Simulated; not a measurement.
# Ru4Ce2, a composed functional: a self-consistent calculation at fixed positions

Program: an electronic-structure code (development build), plane waves with its own PAW datasets. The cell is a known structure type with other elements put in, at an estimated volume. It was generated, and needn't be a real material.

## Input

Lengths are in Å, energies in eV and positions fractional. Keys for the starting density, mixing and convergence are left out.

```yaml
crystal:
  lattice:
    - [0.0, 3.91787, 3.91787]
    - [3.91787, 0.0, 3.91787]
    - [3.91787, 3.91787, 0.0]
  atoms:
    - { symbol: Ru, position: [0.625, 0.625, 0.625] }
    - { symbol: Ru, position: [0.125, 0.625, 0.625] }
    - { symbol: Ru, position: [0.625, 0.625, 0.125] }
    - { symbol: Ru, position: [0.625, 0.125, 0.625] }
    - { symbol: Ce, position: [0.0, 0.0, 0.0] }
    - { symbol: Ce, position: [0.25, 0.25, 0.25] }
kpoints:
  mp_grid: { grid: [4, 4, 4], shift: [0.0, 0.0, 0.0] }
magnetization:
  spin_polarized: false
scf:
  occupations: { method: fermi_dirac, width: 0.0687 }
  lower_state_search: "off"
hamiltonian:
  pseudopotentials: { kind: paw }
  xc: { exchange: { pbe: 0.83, slater: 0.17 }, correlation: pbe }
basis:
  ecutwfc: 420
```

## Result

- Free energy: -36468.5842 eV per cell, -6078.0974 eV per atom (its zero depends on the PAW datasets)
- Energy extrapolated to zero smearing: -36468.5033 eV per cell
- Valence electrons: 88
- k-points at the start of the run: 8
- Spin: not polarised

Electrons near each atom are the smooth valence density's integral over a sphere (radii in Å: Ru 1.40, Ce 1.40). The spheres may overlap, only waves up to 11 Å⁻¹ are summed, and the values aren't ionic charges.

| Atom | Electrons |
|---|---|
| Ru 1 | 15.03 |
| Ru 2 | 15.03 |
| Ru 3 | 15.03 |
| Ru 4 | 15.03 |
| Ce 5 | 9.36 |
| Ce 6 | 9.36 |

Long-wave Fourier components of the smooth valence density, as its integral over the cell times exp(-iG·r), in electrons:

| h k l | d, Å | Re | Im |
|---|---|---|---|
| 0 0 1 | 4.524 | -10.3 | 10.3 |
| 0 1 0 | 4.524 | -10.3 | 10.3 |
| 1 0 0 | 4.524 | -10.3 | 10.3 |
| 1 1 1 | 4.524 | -10.3 | -10.3 |
| 0 1 -1 | 2.770 | 7.68 | 0.00 |
| 1 0 -1 | 2.770 | 7.68 | 0.00 |
| 1 1 2 | 2.770 | 7.68 | 0.00 |
| 1 2 1 | 2.770 | 7.68 | 0.00 |
| 1 -1 0 | 2.770 | 7.68 | 0.00 |
| 2 1 1 | 2.770 | 7.68 | 0.00 |
| 0 1 2 | 2.363 | 13.1 | 13.1 |
| 0 2 1 | 2.363 | 13.1 | 13.1 |
| 1 0 2 | 2.363 | 13.1 | 13.1 |
| 1 1 -1 | 2.363 | 13.1 | -13.1 |

This state isn't known to be the ground state.
